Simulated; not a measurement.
# Sb2Eu2Ag2, PBE: a self-consistent calculation at fixed positions

Program: an electronic-structure code (development build), plane waves with its own PAW datasets. The cell is a slab in vacuum. It was generated, and needn't be a real material.

## Input

Lengths are in Å, energies in eV and positions fractional. Keys for the starting density, mixing and convergence are left out.

```yaml
crystal:
  lattice:
    - [4.79106, 0.0, 0.0]
    - [2.39164, 4.187971, 0.0]
    - [0.0, 0.0, 18.534767]
  atoms:
    - { symbol: Sb, position: [0.296863, 0.4079, 0.396299] }
    - { symbol: Sb, position: [0.769846, 0.598239, 0.154653] }
    - { symbol: Eu, position: [0.011419, 0.985992, 0.283056] }
    - { symbol: Eu, position: [0.021568, 0.009991, 0.078923] }
    - { symbol: Ag, position: [0.391049, 0.284999, 0.164817] }
    - { symbol: Ag, position: [0.6402, 0.750082, 0.379979] }
kpoints:
  mp_grid: { grid: [4, 4, 1], shift: [0.5, 0.0, 0.0] }
magnetization:
  spin_polarized: false
scf:
  occupations: { method: fermi_dirac }
  lower_state_search: "off"
hamiltonian:
  pseudopotentials: { kind: paw }
  xc: pbe
basis:
  ecutwfc: 420
```

## Result

- Free energy: -45670.9957 eV per cell, -7611.8326 eV per atom (its zero depends on the PAW datasets)
- Energy extrapolated to zero smearing: -45670.0753 eV per cell
- Valence electrons: 102
- k-points at the start of the run: 8
- Spin: not polarised

Electrons near each atom are the smooth valence density's integral over a sphere (radii in Å: Sb 1.40, Eu 1.40, Ag 1.40). The spheres may overlap, only waves up to 11 Å⁻¹ are summed, and the values aren't ionic charges.

| Atom | Electrons |
|---|---|
| Sb 1 | 13.09 |
| Sb 2 | 13.29 |
| Eu 3 | 14.67 |
| Eu 4 | 14.83 |
| Ag 5 | 18.16 |
| Ag 6 | 18.08 |

Long-wave Fourier components of the smooth valence density, as the integral over the cell of the density times exp(-iG·r), in electrons:

| h k l | d, Å | Re | Im |
|---|---|---|---|
| 0 0 1 | 18.535 | 3.59 | -74.4 |
| 0 0 2 | 9.267 | -14.8 | -4.26 |
| 0 0 3 | 6.178 | -4.53 | -31.5 |
| 0 0 4 | 4.634 | -39.7 | 7.66 |
| 0 1 0 | 4.188 | 2.44 | 0.97 |
| 1 0 0 | 4.160 | 0.85 | 0.03 |
| 1 1 0 | 4.157 | -5.19 | 4.24 |
| 0 1 1 | 4.085 | 8.48 | -12.6 |
| 0 1 -1 | 4.085 | 8.64 | -9.41 |
| 1 0 1 | 4.059 | 13.0 | 0.01 |
| 1 0 -1 | 4.059 | 11.5 | 0.04 |
| 1 1 1 | 4.056 | 14.8 | 3.15 |
| 1 1 -1 | 4.056 | 7.22 | -5.69 |
| 0 1 2 | 3.816 | -18.8 | -0.10 |

This state isn't known to be the ground state. Spin polarisation was switched off, and a magnetic state may lie much lower.
